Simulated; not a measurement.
# Cd2Cr4O8, PBE: a self-consistent calculation at fixed positions

Program: an electronic-structure code (development build), plane waves with its own PAW datasets. The cell is strained, with displaced atoms. It was generated, and needn't be a real material.

## Input

Lengths are in Å, energies in eV and positions fractional. Keys for the starting density, mixing and convergence are left out.

```yaml
crystal:
  lattice:
    - [0.002319, 4.310482, 4.543327]
    - [4.265386, 0.064876, 4.48077]
    - [4.278684, 4.261222, 0.051578]
  atoms:
    - { symbol: Cd, position: [0.995723, 0.007367, 0.001381] }
    - { symbol: Cd, position: [0.257129, 0.238644, 0.25242] }
    - { symbol: Cr, position: [0.623072, 0.625784, 0.628191] }
    - { symbol: Cr, position: [0.121385, 0.626527, 0.627994] }
    - { symbol: Cr, position: [0.625057, 0.626084, 0.122958] }
    - { symbol: Cr, position: [0.631484, 0.121766, 0.627201] }
    - { symbol: O, position: [0.378306, 0.394619, 0.383016] }
    - { symbol: O, position: [0.398735, 0.861909, 0.856281] }
    - { symbol: O, position: [0.386137, 0.386805, 0.842535] }
    - { symbol: O, position: [0.867941, 0.40374, 0.86455] }
    - { symbol: O, position: [0.845666, 0.382486, 0.391221] }
    - { symbol: O, position: [0.869422, 0.864739, 0.863766] }
    - { symbol: O, position: [0.38682, 0.846095, 0.381493] }
    - { symbol: O, position: [0.865772, 0.862109, 0.402529] }
kpoints:
  mp_grid: { grid: [4, 4, 4], shift: [0.0, 0.0, 0.0] }
magnetization:
  spin_polarized: true
scf:
  occupations: { method: fermi_dirac, width: 0.0609 }
hamiltonian:
  pseudopotentials: { kind: paw }
  xc: pbe
basis:
  ecutwfc: 420
```

## Result

- Free energy: -34561.5020 eV per cell, -2468.6787 eV per atom (its zero depends on the PAW datasets)
- Energy extrapolated to zero smearing: -34561.5020 eV per cell
- Valence electrons: 144
- k-points at the start of the run: 36
- Spin: collinear
- Total spin moment of the cell: about 0.0 μB

Electrons near each atom are the smooth valence density's integral over a sphere (radii in Å: Cd 1.40, Cr 1.40, O 0.95). The spheres may overlap, only waves up to 11 Å⁻¹ are summed, and the values aren't ionic charges. The spin moments are the program's own, from other spheres that don't overlap.

| Atom | Electrons | Spin moment, μB |
|---|---|---|
| Cd 1 | 19.33 | 0.00 |
| Cd 2 | 19.27 | 0.00 |
| Cr 3 | 13.62 | 2.38 |
| Cr 4 | 13.58 | -2.41 |
| Cr 5 | 13.48 | -2.43 |
| Cr 6 | 13.50 | 2.41 |
| O 7 | 5.68 | 0.01 |
| O 8 | 5.70 | 0.00 |
| O 9 | 5.70 | -0.01 |
| O 10 | 5.73 | 0.01 |
| O 11 | 5.68 | -0.01 |
| O 12 | 5.71 | 0.01 |
| O 13 | 5.73 | 0.01 |
| O 14 | 5.71 | -0.01 |

Long-wave Fourier components of the smooth valence density, as the integral over the cell of the density times exp(-iG·r), in electrons:

| h k l | d, Å | Re | Im |
|---|---|---|---|
| 1 1 1 | 5.048 | -2.24 | -2.14 |
| 1 0 0 | 5.044 | -2.43 | 2.95 |
| 0 0 1 | 4.971 | -2.56 | 3.14 |
| 0 1 0 | 4.950 | -1.30 | 2.44 |
| 1 1 0 | 4.485 | 0.57 | -0.79 |
| 0 1 1 | 4.271 | -0.46 | -1.89 |
| 1 0 1 | 4.252 | -0.64 | 1.25 |
| 2 1 1 | 3.127 | 27.9 | -1.91 |
| 1 0 -1 | 3.097 | 28.1 | -0.31 |
| 1 2 1 | 3.089 | 27.9 | 1.35 |
| 0 1 -1 | 3.046 | 27.7 | 0.70 |
| 1 1 2 | 3.019 | 27.4 | -0.77 |
| 1 -1 0 | 3.008 | 27.3 | 0.30 |
| 2 1 0 | 2.700 | 23.3 | 24.8 |

This state isn't known to be the ground state.
